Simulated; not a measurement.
# Mg2F4, PBE: a self-consistent calculation at fixed positions

Program: an electronic-structure code (development build), plane waves with its own PAW datasets. The cell is strained, with displaced atoms. It was generated, and needn't be a real material.

## Input

Lengths are in Å, energies in eV and positions fractional. Keys for the starting density, mixing and convergence are left out.

```yaml
crystal:
  lattice:
    - [4.664889, 0.082132, 0.036168]
    - [0.082132, 4.652881, 0.002784]
    - [0.023867, 0.001837, 3.089621]
  atoms:
    - { symbol: Mg, position: [0.005896, 0.03785, 0.027321] }
    - { symbol: Mg, position: [0.561664, 0.451073, 0.500074] }
    - { symbol: F, position: [0.306794, 0.29542, 0.924862] }
    - { symbol: F, position: [0.168315, 0.786437, 0.574539] }
    - { symbol: F, position: [0.70352, 0.663916, 0.002909] }
    - { symbol: F, position: [0.773796, 0.172016, 0.535757] }
kpoints:
  mp_grid: { grid: [4, 4, 6], shift: [0.0, 0.0, 0.0] }
magnetization:
  spin_polarized: false
scf:
  occupations: { method: fermi_dirac }
  lower_state_search: "off"
hamiltonian:
  pseudopotentials: { kind: paw }
  xc: pbe
basis:
  ecutwfc: 420
```

## Result

- Free energy: -7089.3265 eV per cell, -1181.5544 eV per atom (its zero depends on the PAW datasets)
- Energy extrapolated to zero smearing: -7089.3265 eV per cell
- Valence electrons: 48
- k-points at the start of the run: 52
- Spin: not polarised

Electrons near each atom are the smooth valence density's integral over a sphere (radii in Å: Mg 1.40, F 0.96). The spheres may overlap, only waves up to 11 Å⁻¹ are summed, and the values aren't ionic charges.

| Atom | Electrons |
|---|---|
| Mg 1 | 9.78 |
| Mg 2 | 10.90 |
| F 3 | 6.79 |
| F 4 | 6.74 |
| F 5 | 6.77 |
| F 6 | 6.89 |

Long-wave Fourier components of the smooth valence density, as its integral over the cell times exp(-iG·r), in electrons:

| h k l | d, Å | Re | Im |
|---|---|---|---|
| 1 0 0 | 4.662 | 0.61 | 3.61 |
| 0 1 0 | 4.651 | -0.51 | -4.38 |
| 1 1 0 | 3.352 | 17.0 | 0.14 |
| 1 -1 0 | 3.236 | 15.2 | -5.58 |
| 0 0 1 | 3.089 | 0.01 | 5.10 |
| 1 0 1 | 2.594 | 9.79 | -3.77 |
| 0 1 1 | 2.574 | 6.24 | -0.16 |
| 0 1 -1 | 2.572 | 4.60 | 1.11 |
| 1 0 -1 | 2.557 | 3.58 | -2.50 |
| 2 0 0 | 2.331 | -3.46 | -7.06 |
| 0 2 0 | 2.325 | -2.08 | -2.65 |
| 1 1 1 | 2.285 | -17.4 | -4.45 |
| 1 1 -1 | 2.259 | -12.2 | -5.05 |
| 1 -1 1 | 2.246 | 17.3 | 2.53 |

This state isn't known to be the ground state.
